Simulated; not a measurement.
# Se4Ag4Mg4, a composed functional: a self-consistent calculation at fixed positions

Program: an electronic-structure code (development build), plane waves with its own PAW datasets. The cell is a known structure type with other elements put in, at an estimated volume. It was generated, and needn't be a real material.

## Input

Lengths are in Å, energies in eV and positions fractional. Keys for the starting density, mixing and convergence are left out.

```yaml
crystal:
  lattice:
    - [6.98053, 0.0, 0.0]
    - [0.0, 4.330383, 0.0]
    - [0.0, 0.0, 8.114507]
  atoms:
    - { symbol: Se, position: [0.3179, 0.25, 0.1048] }
    - { symbol: Se, position: [0.1821, 0.75, 0.6048] }
    - { symbol: Se, position: [0.8179, 0.25, 0.3952] }
    - { symbol: Se, position: [0.6821, 0.75, 0.8952] }
    - { symbol: Ag, position: [0.6706, 0.25, 0.0822] }
    - { symbol: Ag, position: [0.8294, 0.75, 0.5822] }
    - { symbol: Ag, position: [0.1706, 0.25, 0.4178] }
    - { symbol: Ag, position: [0.3294, 0.75, 0.9178] }
    - { symbol: Mg, position: [0.5005, 0.25, 0.6772] }
    - { symbol: Mg, position: [0.9995, 0.75, 0.1772] }
    - { symbol: Mg, position: [0.0005, 0.25, 0.8228] }
    - { symbol: Mg, position: [0.4995, 0.75, 0.3228] }
kpoints:
  mp_grid: { grid: [3, 4, 3], shift: [0.5, 0.5, 0.5] }
magnetization:
  spin_polarized: false
scf:
  occupations: { method: fermi_dirac, width: 0.0651 }
  lower_state_search: "off"
hamiltonian:
  pseudopotentials: { kind: paw }
  xc: { exchange: r2scan, correlation: pbesol }
basis:
  ecutwfc: 500
```

## Result

- Free energy: -60100.5489 eV per cell, -5008.3791 eV per atom (its zero depends on the PAW datasets)
- Energy extrapolated to zero smearing: -60100.5167 eV per cell
- Valence electrons: 180
- k-points at the start of the run: 8
- Spin: not polarised

Electrons near each atom are the smooth valence density's integral over a sphere (radii in Å: Se 1.40, Ag 1.40, Mg 1.40). The spheres may overlap, only waves up to 11 Å⁻¹ are summed, and the values aren't ionic charges.

| Atom | Electrons |
|---|---|
| Se 1 | 15.21 |
| Se 2 | 15.21 |
| Se 3 | 15.21 |
| Se 4 | 15.21 |
| Ag 5 | 18.20 |
| Ag 6 | 18.20 |
| Ag 7 | 18.20 |
| Ag 8 | 18.20 |
| Mg 9 | 8.67 |
| Mg 10 | 8.67 |
| Mg 11 | 8.67 |
| Mg 12 | 8.67 |

Long-wave Fourier components of the smooth valence density, as its integral over the cell times exp(-iG·r), in electrons:

| h k l | d, Å | Re | Im |
|---|---|---|---|
| 1 0 1 | 5.292 | -30.5 | 0.00 |
| 1 0 -1 | 5.292 | -30.5 | 0.00 |
| 0 0 2 | 4.057 | 24.5 | 0.00 |
| 0 1 1 | 3.820 | -31.9 | 0.00 |
| 0 1 -1 | 3.820 | 31.9 | 0.00 |
| 1 0 2 | 3.508 | 0.12 | 0.00 |
| 1 0 -2 | 3.508 | -0.12 | 0.00 |
| 2 0 0 | 3.490 | -31.8 | 0.00 |
| 1 1 1 | 3.351 | 7.93 | 0.00 |
| 1 1 -1 | 3.351 | 7.93 | 0.00 |
| 1 -1 1 | 3.351 | -7.93 | 0.00 |
| 1 -1 -1 | 3.351 | -7.93 | 0.00 |
| 2 0 1 | 3.206 | -0.81 | 0.00 |
| 2 0 -1 | 3.206 | 0.81 | 0.00 |

This state isn't known to be the ground state.
